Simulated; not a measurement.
# Ta2As8, a composed functional: a self-consistent calculation at fixed positions

Program: an electronic-structure code (development build), plane waves with its own PAW datasets. The cell is a known structure type with other elements put in, then strained and with its atoms displaced. It was generated, and needn't be a real material.

## Input

Lengths are in Å, energies in eV and positions fractional. Keys for the starting density, mixing and convergence are left out.

```yaml
crystal:
  lattice:
    - [6.16192, -0.09566, 0.068938]
    - [-2.411309, 4.896949, -0.030743]
    - [-1.741043, -1.32237, 5.867909]
  atoms:
    - { symbol: Ta, position: [0.211295, 0.208514, 0.721698] }
    - { symbol: Ta, position: [0.781377, 0.785024, 0.281058] }
    - { symbol: As, position: [0.482454, 0.944799, 0.298024] }
    - { symbol: As, position: [0.513639, 0.05276, 0.690062] }
    - { symbol: As, position: [0.031497, 0.590754, 0.181112] }
    - { symbol: As, position: [0.958668, 0.395665, 0.807943] }
    - { symbol: As, position: [0.419477, 0.299519, 0.1533] }
    - { symbol: As, position: [0.588885, 0.707618, 0.846561] }
    - { symbol: As, position: [0.128795, 0.246759, 0.333286] }
    - { symbol: As, position: [0.864919, 0.7457, 0.667369] }
kpoints:
  mp_grid: { grid: [4, 4, 3], shift: [0.0, 0.0, 0.0] }
magnetization:
  spin_polarized: false
scf:
  occupations: { method: gaussian, width: 0.0118 }
  lower_state_search: "off"
hamiltonian:
  pseudopotentials: { kind: paw }
  xc:
    exchange: { pbe: { weight: 1.0, kappa: 1.239, mu: 0.1923 } }
    correlation: { pbe: { weight: 1.0, beta: 0.0874 } }
basis:
  ecutwfc: 420
```

## Result

- Free energy: -58503.9962 eV per cell, -5850.3996 eV per atom (its zero depends on the PAW datasets)
- Energy extrapolated to zero smearing: -58503.9958 eV per cell
- Valence electrons: 146
- k-points at the start of the run: 26
- Spin: not polarised

Electrons near each atom are the smooth valence density's integral over a sphere (radii in Å: Ta 1.40, As 1.40). The spheres may overlap, only waves up to 11 Å⁻¹ are summed, and the values aren't ionic charges.

| Atom | Electrons |
|---|---|
| Ta 1 | 11.83 |
| Ta 2 | 11.86 |
| As 3 | 14.47 |
| As 4 | 14.46 |
| As 5 | 14.48 |
| As 6 | 14.54 |
| As 7 | 14.57 |
| As 8 | 14.56 |
| As 9 | 14.69 |
| As 10 | 14.78 |

Long-wave Fourier components of the smooth valence density, as its integral over the cell times exp(-iG·r), in electrons:

| h k l | d, Å | Re | Im |
|---|---|---|---|
| 0 0 1 | 5.886 | -0.63 | 0.09 |
| 1 0 0 | 5.170 | -0.83 | 1.48 |
| 1 -1 0 | 4.897 | 9.14 | 0.08 |
| 1 0 -1 | 4.752 | 11.4 | -0.72 |
| 0 1 0 | 4.736 | 0.61 | -0.44 |
| 0 1 -1 | 4.174 | -17.3 | -0.05 |
| 1 -1 -1 | 3.933 | -1.08 | -0.16 |
| 1 -1 1 | 3.616 | -4.38 | 0.15 |
| 1 0 1 | 3.366 | -17.9 | 0.83 |
| 0 1 1 | 3.342 | -20.6 | 0.55 |
| 1 0 -2 | 3.030 | 1.90 | -1.33 |
| 1 1 -1 | 2.973 | -7.99 | 0.61 |
| 2 -1 0 | 2.967 | 3.04 | 0.94 |
| 2 -1 -1 | 2.954 | -44.6 | -0.01 |

This state isn't known to be the ground state.
